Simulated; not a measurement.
# AgHo, PBE: a self-consistent calculation at fixed positions

Program: an electronic-structure code (development build), plane waves with its own PAW datasets. The cell is strained, with displaced atoms. It was generated, and needn't be a real material.

## Input

Lengths are in Å, energies in eV and positions fractional. Keys for the starting density, mixing and convergence are left out.

```yaml
crystal:
  lattice:
    - [3.639951, -0.003539, 0.001834]
    - [-0.003539, 3.607548, 0.002147]
    - [0.001834, 0.002147, 3.637019]
  atoms:
    - { symbol: Ag, position: [0.013738, 0.011613, 0.995552] }
    - { symbol: Ho, position: [0.494445, 0.496462, 0.455262], spin: 4.0 }
kpoints:
  mp_grid: { grid: [5, 5, 5], shift: [0.5, 0.0, 0.0] }
magnetization:
  spin_polarized: true
scf:
  occupations: { method: fermi_dirac }
hamiltonian:
  pseudopotentials: { kind: paw }
  xc: pbe
basis:
  ecutwfc: 420
```

## Result

- Free energy: -18910.5521 eV per cell, -9455.2761 eV per atom (its zero depends on the PAW datasets)
- Energy extrapolated to zero smearing: -18910.4897 eV per cell
- Valence electrons: 40
- k-points at the start of the run: 63
- Spin: collinear
- Total spin moment of the cell: about 3.6 μB

Electrons near each atom are the smooth valence density's integral over a sphere (radii in Å: Ag 1.40, Ho 1.40). The spheres may overlap, only waves up to 11 Å⁻¹ are summed, and the values aren't ionic charges. The spin moments are the program's own, from other spheres that don't overlap.

| Atom | Electrons | Spin moment, μB |
|---|---|---|
| Ag 1 | 18.13 | 0.01 |
| Ho 2 | 18.84 | 3.54 |

Long-wave Fourier components of the smooth valence density, as its integral over the cell times exp(-iG·r), in electrons:

| h k l | d, Å | Re | Im |
|---|---|---|---|
| 1 0 0 | 3.640 | -0.91 | -1.77 |
| 0 0 1 | 3.637 | -0.29 | -3.82 |
| 0 1 0 | 3.607 | -0.91 | -1.38 |
| 1 0 1 | 2.574 | 22.5 | 3.09 |
| 1 0 -1 | 2.571 | 22.7 | -4.20 |
| 1 -1 0 | 2.565 | 23.1 | 0.00 |
| 0 1 1 | 2.563 | 22.5 | 3.08 |
| 1 1 0 | 2.560 | 22.9 | -1.07 |
| 0 1 -1 | 2.560 | 22.6 | -4.18 |
| 1 -1 -1 | 2.096 | -0.83 | 2.28 |
| 1 -1 1 | 2.096 | -0.76 | -2.76 |
| 1 1 1 | 2.095 | -0.70 | -4.46 |
| 1 1 -1 | 2.092 | -1.09 | 0.58 |
| 2 0 0 | 1.820 | 15.4 | -0.67 |

This state isn't known to be the ground state. An open f shell has many self-consistent states, and a run often ends in a higher one.
